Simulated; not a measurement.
# H6K2Be2, r2SCANh: a self-consistent calculation at fixed positions

Program: an electronic-structure code (development build), plane waves with its own PAW datasets. The cell is a known structure type with other elements put in, then strained and with its atoms displaced. It was generated, and needn't be a real material.

## Input

Lengths are in Å, energies in eV and positions fractional. Keys for the starting density, mixing and convergence are left out.

```yaml
crystal:
  lattice:
    - [5.116291, 0.034708, -0.064851]
    - [0.040422, 5.890046, 0.028371]
    - [-2.524517, 0.019185, 7.419688]
  atoms:
    - { symbol: H, position: [0.896798, 0.25088, 0.634947] }
    - { symbol: H, position: [0.086412, 0.762523, 0.371108] }
    - { symbol: K, position: [0.192851, 0.749813, 0.780161] }
    - { symbol: K, position: [0.805317, 0.265922, 0.23904] }
    - { symbol: H, position: [0.684073, 0.444621, 0.833626] }
    - { symbol: H, position: [0.287757, 0.957492, 0.168292] }
    - { symbol: H, position: [0.315522, 0.557422, 0.174244] }
    - { symbol: H, position: [0.694833, 0.044042, 0.810081] }
    - { symbol: Be, position: [0.756883, 0.224556, 0.752257] }
    - { symbol: Be, position: [0.259098, 0.747763, 0.249512] }
kpoints:
  mp_grid: { grid: [2, 2, 2], shift: [0, 0, 0] }
magnetization:
  spin_polarized: false
scf:
  occupations: { method: gaussian, width: 0.0143 }
hamiltonian:
  pseudopotentials: { kind: paw }
  xc: r2scanh
basis:
  ecutwfc: 500
```

## Result

The hybrid ran on the mesh above. Its free energy and density were then corrected to a 4×3×3 mesh, by adding the change that an r2SCAN run showed between the two meshes.

- Free energy: -3368.0062 eV per cell, -336.8006 eV per atom (its zero depends on the PAW datasets)
- Valence electrons: 28
- k-points at the start of the run: 8
- Spin: not polarised

Electrons near each atom are the smooth valence density's integral over a sphere (radii in Å: H 0.66, K 1.40, Be 1.31). The spheres may overlap, only waves up to 11 Å⁻¹ are summed, and the values aren't ionic charges.

| Atom | Electrons |
|---|---|
| H 1 | 0.72 |
| H 2 | 0.67 |
| K 3 | 7.77 |
| K 4 | 7.77 |
| H 5 | 0.66 |
| H 6 | 0.69 |
| H 7 | 0.72 |
| H 8 | 0.77 |
| Be 9 | 2.33 |
| Be 10 | 2.17 |

Long-wave Fourier components of the smooth valence density, as its integral over the cell times exp(-iG·r), in electrons:

| h k l | d, Å | Re | Im |
|---|---|---|---|
| 0 0 1 | 7.387 | 2.57 | -0.03 |
| 0 1 0 | 5.889 | -0.42 | 0.05 |
| 1 0 -1 | 4.847 | -7.30 | -0.88 |
| 1 0 0 | 4.822 | 5.00 | 0.10 |
| 0 1 1 | 4.627 | -8.62 | 1.65 |
| 0 1 -1 | 4.583 | 8.25 | -0.05 |
| 1 1 0 | 3.761 | 15.0 | -0.38 |
| 1 1 -1 | 3.760 | 5.46 | 0.01 |
| 1 -1 -1 | 3.725 | -3.59 | -0.44 |
| 1 -1 0 | 3.702 | -14.8 | -0.55 |
| 0 0 2 | 3.693 | -15.4 | 1.25 |
| 1 0 -2 | 3.563 | -4.20 | -1.00 |
| 1 0 1 | 3.534 | 4.08 | -0.77 |
| 0 1 2 | 3.143 | -3.13 | 0.34 |

This state isn't known to be the ground state.
